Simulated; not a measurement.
# Ag4Na2, a composed functional: a self-consistent calculation at fixed positions

Program: an electronic-structure code (development build), plane waves with its own PAW datasets. The cell is strained, with displaced atoms. It was generated, and needn't be a real material.

## Input

Lengths are in Å, energies in eV and positions fractional. Keys for the starting density, mixing and convergence are left out.

```yaml
crystal:
  lattice:
    - [-0.001386, 4.056369, 4.035813]
    - [4.043651, 0.011071, 4.023356]
    - [3.978528, 3.978789, 0.076194]
  atoms:
    - { symbol: Ag, position: [0.56589, 0.608814, 0.629518] }
    - { symbol: Ag, position: [0.070968, 0.631276, 0.660745] }
    - { symbol: Ag, position: [0.605461, 0.657223, 0.144635] }
    - { symbol: Ag, position: [0.57744, 0.111254, 0.605145] }
    - { symbol: Na, position: [0.076079, 0.923032, 0.976091] }
    - { symbol: Na, position: [0.195359, 0.301155, 0.280177] }
kpoints:
  mp_grid: { grid: [2, 2, 2], shift: [0, 0, 0] }
magnetization:
  spin_polarized: false
scf:
  occupations: { method: methfessel_paxton, width: 0.0332 }
hamiltonian:
  pseudopotentials: { kind: paw }
  xc: { exchange: pbe, correlation: pbe, exx: { coeff: 0.402 } }
basis:
  ecutwfc: 420
```

## Result

The hybrid ran on the mesh above. Its free energy and density were then corrected to a 4×4×4 mesh, by adding the change that a PBE run showed between the two meshes.

- Free energy: -33352.5917 eV per cell, -5558.7653 eV per atom (its zero depends on the PAW datasets)
- Valence electrons: 94
- k-points at the start of the run: 8
- Spin: not polarised

Electrons near each atom are the smooth valence density's integral over a sphere (radii in Å: Ag 1.40, Na 1.40). The spheres may overlap, only waves up to 11 Å⁻¹ are summed, and the values aren't ionic charges.

| Atom | Electrons |
|---|---|
| Ag 1 | 18.16 |
| Ag 2 | 18.11 |
| Ag 3 | 18.17 |
| Ag 4 | 18.07 |
| Na 5 | 8.35 |
| Na 6 | 8.28 |

Long-wave Fourier components of the smooth valence density, as its integral over the cell times exp(-iG·r), in electrons:

| h k l | d, Å | Re | Im |
|---|---|---|---|
| 1 0 0 | 4.659 | -17.4 | 6.01 |
| 1 1 1 | 4.657 | -13.8 | -12.4 |
| 0 1 0 | 4.640 | -15.3 | 21.0 |
| 0 0 1 | 4.540 | -15.9 | 15.7 |
| 0 1 1 | 4.011 | -1.63 | 7.38 |
| 1 0 1 | 4.011 | 9.24 | -1.43 |
| 1 1 0 | 3.990 | -4.42 | -0.18 |
| 2 1 1 | 2.861 | 13.7 | -6.83 |
| 1 -1 0 | 2.860 | 8.99 | -1.22 |
| 1 2 1 | 2.852 | 13.9 | -16.6 |
| 1 1 2 | 2.813 | 11.4 | 4.00 |
| 1 0 -1 | 2.806 | 11.8 | -3.03 |
| 0 1 -1 | 2.798 | 12.3 | 6.39 |
| 2 0 1 | 2.440 | -0.40 | 23.7 |

This state isn't known to be the ground state.
